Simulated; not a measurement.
# Cr4Mo2Si4C2, a composed functional +U: a self-consistent calculation at fixed positions

Program: an electronic-structure code (development build), plane waves with its own PAW datasets. The cell is a slab in vacuum. It was generated, and needn't be a real material.

## Input

Lengths are in Å, energies in eV and positions fractional. Keys for the starting density, mixing and convergence are left out.

```yaml
crystal:
  lattice:
    - [3.812578, 0.0, 0.0]
    - [-0.06498, -6.270626, 0.0]
    - [0.0, 0.0, 22.37250534]
  atoms:
    - { symbol: Cr, position: [0.443096, 0.684304, 0.62006937], spin: 3.0 }
    - { symbol: Cr, position: [0.471656, 0.159457, 0.37993063], spin: 3.0 }
    - { symbol: Cr, position: [0.490257, 0.32565, 0.53021196], spin: 3.0 }
    - { symbol: Cr, position: [0.527283, 0.80562, 0.47940067], spin: 3.0 }
    - { symbol: Mo, position: [0.971854, 0.016312, 0.57566507], spin: 2.0 }
    - { symbol: Mo, position: [0.969188, 0.503363, 0.43851956], spin: 2.0 }
    - { symbol: Si, position: [0.982793, 0.13315, 0.46979062], spin: 0.0 }
    - { symbol: Si, position: [0.981214, 0.629037, 0.54481198], spin: 0.0 }
    - { symbol: Si, position: [0.010896, 0.862582, 0.39374963], spin: 0.0 }
    - { symbol: Si, position: [0.958646, 0.397063, 0.61016151], spin: 0.0 }
    - { symbol: C, position: [0.472045, 0.023948, 0.57349879], spin: 0.0 }
    - { symbol: C, position: [0.454721, 0.494881, 0.43003385], spin: 0.0 }
kpoints:
  mp_grid: { grid: [5, 3, 1], shift: [0.0, 0.0, 0.0] }
magnetization:
  spin_polarized: true
scf:
  occupations: { method: gaussian, width: 0.0248 }
  lower_state_search: full
hamiltonian:
  pseudopotentials: { kind: paw }
  xc: { exchange: { slater: 0.61, b88: 0.39 }, correlation: pbe }
  hubbard:
    projectors: all-electron-ortho-atomic
    sites:
      - { species: Cr, l: d, u_eff: 3.04 }
      - { species: Mo, l: d, u_eff: 0.76 }
efield:
  axis: 3
  dipole_correction: true
  amplitude: 0.185
basis:
  ecutwfc: 420
```

## Result

- Free energy: -25969.1406 eV per cell, -2164.0950 eV per atom (its zero depends on the PAW datasets)
- Energy extrapolated to zero smearing: -25969.1397 eV per cell
- Valence electrons: 108
- k-points at the start of the run: 8
- Spin: collinear
- Total spin moment of the cell: about 8.5 μB

Electrons near each atom are the smooth valence density's integral over a sphere (radii in Å: Cr 1.40, Mo 1.40, Si 1.40, C 1.06). The spheres may overlap, only waves up to 11 Å⁻¹ are summed, and the values aren't ionic charges. The spin moments are the program's own, from other spheres that don't overlap.

| Atom | Electrons | Spin moment, μB |
|---|---|---|
| Cr 1 | 13.16 | 3.47 |
| Cr 2 | 12.98 | 3.63 |
| Cr 3 | 13.47 | 2.79 |
| Cr 4 | 13.33 | -2.98 |
| Mo 5 | 13.38 | 0.06 |
| Mo 6 | 13.47 | 0.00 |
| Si 7 | 3.68 | -0.02 |
| Si 8 | 4.02 | -0.03 |
| Si 9 | 3.33 | 0.01 |
| Si 10 | 3.67 | -0.07 |
| C 11 | 3.98 | -0.09 |
| C 12 | 3.94 | -0.04 |

Long-wave Fourier components of the smooth valence density, as its integral over the cell times exp(-iG·r), in electrons:

| h k l | d, Å | Re | Im |
|---|---|---|---|
| 0 0 1 | 22.372 | -93.5 | 2.41 |
| 0 0 2 | 11.186 | 57.4 | -3.80 |
| 0 0 3 | 7.457 | -16.8 | 3.64 |
| 0 1 0 | 6.271 | -0.42 | 0.33 |
| 0 1 1 | 6.038 | -7.80 | -0.56 |
| 0 1 -1 | 6.038 | 9.96 | 0.04 |
| 0 0 4 | 5.593 | -11.6 | -2.08 |
| 0 1 2 | 5.470 | 8.31 | -2.39 |
| 0 1 -2 | 5.470 | -13.7 | 2.71 |
| 0 1 3 | 4.799 | 0.52 | 8.49 |
| 0 1 -3 | 4.799 | 8.05 | -9.06 |
| 0 0 5 | 4.474 | 20.7 | -0.18 |
| 0 1 4 | 4.174 | -14.6 | -14.4 |
| 0 1 -4 | 4.174 | 4.78 | 16.1 |

This state isn't known to be the ground state.
